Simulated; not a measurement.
# Tl2S4In2, PBE: a self-consistent calculation at fixed positions

Program: an electronic-structure code (development build), plane waves with its own PAW datasets. The cell is strained, with displaced atoms. It was generated, and needn't be a real material.

## Input

Lengths are in Å, energies in eV and positions fractional. Keys for the starting density, mixing and convergence are left out.

```yaml
crystal:
  lattice:
    - [3.779227, 0.007778, -0.014861]
    - [-1.882878, 3.249425, 0.016176]
    - [-0.058155, 0.039521, 14.818145]
  atoms:
    - { symbol: Tl, position: [0.276383, 0.706657, 0.483269] }
    - { symbol: S, position: [0.090795, 0.024643, 0.318092] }
    - { symbol: S, position: [0.072189, 0.042705, 0.664359] }
    - { symbol: S, position: [0.452587, 0.803181, 0.177412] }
    - { symbol: S, position: [0.332082, 0.660056, 0.843589] }
    - { symbol: Tl, position: [0.059959, 0.983596, 0.001048] }
    - { symbol: In, position: [0.604157, 0.269373, 0.257992] }
    - { symbol: In, position: [0.726858, 0.372237, 0.754106] }
kpoints:
  mp_grid: { grid: [6, 6, 2], shift: [0.5, 0.5, 0.0] }
magnetization:
  spin_polarized: false
scf:
  occupations: { method: fermi_dirac }
  lower_state_search: "off"
hamiltonian:
  pseudopotentials: { kind: paw }
  xc: pbe
basis:
  ecutwfc: 420
```

## Result

- Free energy: -37688.8021 eV per cell, -4711.1003 eV per atom (its zero depends on the PAW datasets)
- Energy extrapolated to zero smearing: -37688.7965 eV per cell
- Valence electrons: 76
- k-points at the start of the run: 36
- Spin: not polarised

Electrons near each atom are the smooth valence density's integral over a sphere (radii in Å: Tl 1.40, S 1.32, In 1.40). The spheres may overlap, only waves up to 11 Å⁻¹ are summed, and the values aren't ionic charges.

| Atom | Electrons |
|---|---|
| Tl 1 | 11.16 |
| S 2 | 6.02 |
| S 3 | 5.37 |
| S 4 | 5.85 |
| S 5 | 5.42 |
| Tl 6 | 11.15 |
| In 7 | 12.66 |
| In 8 | 11.60 |

Long-wave Fourier components of the smooth valence density, as the integral over the cell of the density times exp(-iG·r), in electrons:

| h k l | d, Å | Re | Im |
|---|---|---|---|
| 0 0 1 | 14.818 | 0.17 | -2.06 |
| 0 0 2 | 7.409 | -11.8 | 3.96 |
| 0 0 3 | 4.939 | 1.18 | -0.13 |
| 0 0 4 | 3.704 | 27.3 | 0.94 |
| 1 0 0 | 3.274 | -0.88 | -4.00 |
| 1 -1 0 | 3.262 | -6.57 | -10.1 |
| 0 1 0 | 3.253 | 4.31 | -1.54 |
| 1 0 -1 | 3.200 | 6.69 | -2.51 |
| 1 0 1 | 3.194 | 1.05 | 10.6 |
| 1 -1 -1 | 3.192 | 9.88 | -3.32 |
| 0 1 1 | 3.181 | 5.42 | -9.64 |
| 1 -1 1 | 3.179 | 8.16 | -2.76 |
| 0 1 -1 | 3.174 | 6.73 | 4.05 |
| 1 0 -2 | 2.999 | 9.56 | -17.7 |

This state isn't known to be the ground state.
